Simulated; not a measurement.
# CsI, r2SCAN: a self-consistent calculation at fixed positions

Program: an electronic-structure code (development build), plane waves with its own PAW datasets. The cell is a known structure type with other elements put in, at an estimated volume. It was generated, and needn't be a real material.

## Input

Lengths are in Å, energies in eV and positions fractional. Keys for the starting density, mixing and convergence are left out.

```yaml
crystal:
  lattice:
    - [4.507133, 0.0, 0.0]
    - [0.0, 4.507133, 0.0]
    - [0.0, 0.0, 4.507133]
  atoms:
    - { symbol: Cs, position: [0.0, 0.0, 0.0] }
    - { symbol: I, position: [0.5, 0.5, 0.5] }
kpoints:
  mp_grid: { grid: [4, 4, 4], shift: [0.5, 0.5, 0.5] }
magnetization:
  spin_polarized: false
scf:
  occupations: { method: cold, width: 0.0101 }
  lower_state_search: "off"
hamiltonian:
  pseudopotentials: { kind: paw }
  xc: r2scan
basis:
  ecutwfc: 500
```

## Result

- Free energy: -13217.4919 eV per cell, -6608.7460 eV per atom (its zero depends on the PAW datasets)
- Energy extrapolated to zero smearing: -13217.4919 eV per cell
- Valence electrons: 26
- k-points at the start of the run: 4
- Spin: not polarised

Electrons near each atom are the smooth valence density's integral over a sphere (radii in Å: Cs 1.40, I 1.40). The spheres may overlap, only waves up to 11 Å⁻¹ are summed, and the values aren't ionic charges.

| Atom | Electrons |
|---|---|
| Cs 1 | 6.68 |
| I 2 | 15.14 |

Long-wave Fourier components of the smooth valence density, as its integral over the cell times exp(-iG·r), in electrons:

| h k l | d, Å | Re | Im |
|---|---|---|---|
| 0 0 1 | 4.507 | -8.08 | 0.00 |
| 0 1 0 | 4.507 | -8.08 | 0.00 |
| 1 0 0 | 4.507 | -8.08 | 0.00 |
| 0 1 1 | 3.187 | 14.0 | 0.00 |
| 0 1 -1 | 3.187 | 14.0 | 0.00 |
| 1 0 1 | 3.187 | 14.0 | 0.00 |
| 1 0 -1 | 3.187 | 14.0 | 0.00 |
| 1 1 0 | 3.187 | 14.0 | 0.00 |
| 1 -1 0 | 3.187 | 14.0 | 0.00 |
| 1 1 1 | 2.602 | -6.64 | 0.00 |
| 1 1 -1 | 2.602 | -6.64 | 0.00 |
| 1 -1 1 | 2.602 | -6.64 | 0.00 |
| 1 -1 -1 | 2.602 | -6.64 | 0.00 |
| 0 0 2 | 2.254 | 8.69 | 0.00 |

This state isn't known to be the ground state.
